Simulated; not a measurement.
# Cu2Sc2O4, a composed functional: a self-consistent calculation at fixed positions

Program: an electronic-structure code (development build), plane waves with its own PAW datasets. The cell matches entry 4000167 of the Crystallography Open Database, at 1.039 times its volume per atom.

## Input

Lengths are in Å, energies in eV and positions fractional. Keys for the starting density, mixing and convergence are left out.

```yaml
crystal:
  lattice:
    - [3.28336578, 0.0, 0.0]
    - [-1.64168289, 2.84348065, 0.0]
    - [0.0, 0.0, 11.57613789]
  atoms:
    - { symbol: Cu, position: [0.3333, 0.6667, 0.25] }
    - { symbol: Cu, position: [0.6666, 0.3333, 0.75] }
    - { symbol: Sc, position: [0.0, 0.0, 0.0] }
    - { symbol: Sc, position: [0.0, 0.0, 0.5] }
    - { symbol: O, position: [0.3333, 0.6667, 0.08994] }
    - { symbol: O, position: [0.6666, 0.3333, 0.58994] }
    - { symbol: O, position: [0.3333, 0.6667, 0.41006] }
    - { symbol: O, position: [0.6667, 0.3334, 0.91006] }
kpoints:
  mp_grid: { grid: [6, 6, 2], shift: [0.0, 0.0, 0.0] }
magnetization:
  spin_polarized: false
scf:
  occupations: { method: fermi_dirac }
  lower_state_search: "off"
hamiltonian:
  pseudopotentials: { kind: paw }
  xc: { exchange: r2scan, correlation: pbe }
basis:
  ecutwfc: 500
```

## Result

- Free energy: -19826.9418 eV per cell, -2478.3677 eV per atom (its zero depends on the PAW datasets)
- Energy extrapolated to zero smearing: -19826.9418 eV per cell
- Valence electrons: 84
- k-points at the start of the run: 40
- Spin: not polarised

Electrons near each atom are the smooth valence density's integral over a sphere (radii in Å: Cu 1.40, Sc 1.40, O 0.95). The spheres may overlap, only waves up to 11 Å⁻¹ are summed, and the values aren't ionic charges.

| Atom | Electrons |
|---|---|
| Cu 1 | 18.87 |
| Cu 2 | 18.87 |
| Sc 3 | 9.72 |
| Sc 4 | 9.72 |
| O 5 | 5.79 |
| O 6 | 5.79 |
| O 7 | 5.79 |
| O 8 | 5.79 |

Long-wave Fourier components of the smooth valence density, as its integral over the cell times exp(-iG·r), in electrons:

| h k l | d, Å | Re | Im |
|---|---|---|---|
| 0 0 2 | 5.788 | -7.25 | 0.00 |
| 0 0 4 | 2.894 | 29.7 | 0.00 |
| 0 1 0 | 2.844 | -11.1 | 0.00 |
| 1 0 0 | 2.844 | -11.1 | -0.01 |
| 1 -1 0 | 2.844 | -11.1 | -0.01 |
| 0 1 1 | 2.761 | 32.1 | 0.00 |
| 0 1 -1 | 2.761 | -32.2 | 0.00 |
| 1 0 1 | 2.761 | -32.1 | -0.01 |
| 1 0 -1 | 2.761 | 32.1 | 0.01 |
| 1 -1 1 | 2.761 | 32.1 | 0.01 |
| 1 -1 -1 | 2.761 | -32.1 | -0.01 |
| 0 1 2 | 2.552 | 20.8 | 0.00 |
| 0 1 -2 | 2.552 | 20.8 | 0.00 |
| 1 0 2 | 2.552 | 20.8 | 0.01 |

This state isn't known to be the ground state.
